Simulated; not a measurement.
# TiO3Ca2, a composed functional: a self-consistent calculation at fixed positions

Program: an electronic-structure code (development build), plane waves with its own PAW datasets. The cell is a known structure type with other elements put in, at an estimated volume. It was generated, and needn't be a real material.

## Input

Lengths are in Å, energies in eV and positions fractional. Keys for the starting density, mixing and convergence are left out.

```yaml
crystal:
  lattice:
    - [2.486686, 2.344859, 0.0]
    - [2.486686, -2.344859, 0.0]
    - [1.57967, 0.0, -11.044068]
  atoms:
    - { symbol: Ti, position: [0.702, 0.702, 0.495] }
    - { symbol: O, position: [0.183, 0.183, 0.503] }
    - { symbol: O, position: [0.837, 0.837, 0.323] }
    - { symbol: Ca, position: [0.312, 0.312, 0.273] }
    - { symbol: Ca, position: [0.182, 0.182, 0.719] }
    - { symbol: O, position: [0.718, 0.718, 0.662] }
kpoints:
  mp_grid: { grid: [4, 4, 1], shift: [0, 0, 0] }
magnetization:
  spin_polarized: false
scf:
  occupations: { method: fermi_dirac }
hamiltonian:
  pseudopotentials: { kind: paw }
  xc: { exchange: pbe, correlation: pbe, exx: { coeff: 0.314 } }
basis:
  ecutwfc: 420
```

## Result

The hybrid ran on the mesh above. Its free energy and density were then corrected to a 5×5×2 mesh, by adding the change that a PBE run showed between the two meshes.

- Free energy: -7843.9915 eV per cell, -1307.3319 eV per atom (its zero depends on the PAW datasets)
- Valence electrons: 50
- k-points at the start of the run: 7
- Spin: not polarised

Electrons near each atom are the smooth valence density's integral over a sphere (radii in Å: Ti 1.40, O 0.95, Ca 1.40). The spheres may overlap, only waves up to 11 Å⁻¹ are summed, and the values aren't ionic charges.

| Atom | Electrons |
|---|---|
| Ti 1 | 11.14 |
| O 2 | 5.63 |
| O 3 | 5.74 |
| Ca 4 | 8.42 |
| Ca 5 | 8.41 |
| O 6 | 5.75 |

Long-wave Fourier components of the smooth valence density, as its integral over the cell times exp(-iG·r), in electrons:

| h k l | d, Å | Re | Im |
|---|---|---|---|
| 0 0 1 | 11.044 | -26.2 | -0.59 |
| 0 0 2 | 5.522 | -5.14 | -0.90 |
| 0 0 3 | 3.681 | 3.45 | 1.48 |
| 0 1 0 | 3.396 | 1.53 | 0.81 |
| 1 0 0 | 3.396 | 1.53 | 0.81 |
| 0 1 1 | 3.339 | -0.65 | -3.68 |
| 1 0 1 | 3.339 | -0.65 | -3.68 |
| 0 1 -1 | 3.160 | -0.34 | -6.76 |
| 1 0 -1 | 3.160 | -0.34 | -6.76 |
| 0 1 2 | 3.027 | -1.54 | 8.97 |
| 1 0 2 | 3.027 | -1.54 | 8.97 |
| 0 1 -2 | 2.774 | -1.20 | 6.42 |
| 1 0 -2 | 2.774 | -1.20 | 6.42 |
| 0 0 4 | 2.761 | 15.5 | 0.64 |

This state isn't known to be the ground state.
